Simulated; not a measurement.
# Ba2S6Ta2, r2SCAN: a self-consistent calculation at fixed positions

Program: an electronic-structure code (development build), plane waves with its own PAW datasets. The cell is strained, with displaced atoms. It was generated, and needn't be a real material.

## Input

Lengths are in Å, energies in eV and positions fractional. Keys for the starting density, mixing and convergence are left out.

```yaml
crystal:
  lattice:
    - [7.016372, -0.01363, 0.043712]
    - [-3.51999, 6.082303, -0.033541]
    - [0.036675, -0.011321, 5.900208]
  atoms:
    - { symbol: Ba, position: [0.333156, 0.670536, 0.774843] }
    - { symbol: Ba, position: [0.661108, 0.324583, 0.272862] }
    - { symbol: S, position: [0.166506, 0.328092, 0.255335] }
    - { symbol: S, position: [0.837038, 0.174807, 0.75615] }
    - { symbol: S, position: [0.661914, 0.852479, 0.242439] }
    - { symbol: S, position: [0.828137, 0.671169, 0.740393] }
    - { symbol: S, position: [0.183431, 0.860312, 0.270554] }
    - { symbol: S, position: [0.344747, 0.200959, 0.748402] }
    - { symbol: Ta, position: [0.009692, 0.005781, 0.991513] }
    - { symbol: Ta, position: [0.012733, 0.013496, 0.508247] }
kpoints:
  mp_grid: { grid: [3, 3, 3], shift: [0.5, 0.0, 0.0] }
magnetization:
  spin_polarized: false
scf:
  occupations: { method: fermi_dirac }
  lower_state_search: "off"
hamiltonian:
  pseudopotentials: { kind: paw }
  xc: r2scan
basis:
  ecutwfc: 500
```

## Result

- Free energy: -37269.5986 eV per cell, -3726.9599 eV per atom (its zero depends on the PAW datasets)
- Energy extrapolated to zero smearing: -37269.5781 eV per cell
- Valence electrons: 82
- k-points at the start of the run: 14
- Spin: not polarised

Electrons near each atom are the smooth valence density's integral over a sphere (radii in Å: Ba 1.40, S 1.32, Ta 1.40). The spheres may overlap, only waves up to 11 Å⁻¹ are summed, and the values aren't ionic charges.

| Atom | Electrons |
|---|---|
| Ba 1 | 7.26 |
| Ba 2 | 7.27 |
| S 3 | 5.48 |
| S 4 | 5.43 |
| S 5 | 5.37 |
| S 6 | 5.42 |
| S 7 | 5.46 |
| S 8 | 5.45 |
| Ta 9 | 11.15 |
| Ta 10 | 11.25 |

Long-wave Fourier components of the smooth valence density, as its integral over the cell times exp(-iG·r), in electrons:

| h k l | d, Å | Re | Im |
|---|---|---|---|
| 1 -1 0 | 6.086 | 19.3 | 0.42 |
| 0 1 0 | 6.075 | 19.8 | -2.79 |
| 1 0 0 | 6.066 | 17.9 | -1.69 |
| 0 0 1 | 5.900 | -0.65 | 1.08 |
| 1 -1 1 | 4.263 | -2.47 | 3.81 |
| 1 0 1 | 4.248 | 1.40 | 0.88 |
| 0 1 -1 | 4.241 | 2.73 | 2.58 |
| 0 1 1 | 4.224 | -2.73 | 0.28 |
| 1 0 -1 | 4.211 | -2.20 | -1.88 |
| 1 -1 -1 | 4.210 | 2.30 | 0.34 |
| 1 -2 0 | 3.514 | 16.9 | 1.60 |
| 2 -1 0 | 3.508 | 17.2 | -1.61 |
| 1 1 0 | 3.502 | 17.0 | -1.75 |
| 2 -2 0 | 3.043 | 2.27 | -1.43 |

This state isn't known to be the ground state.
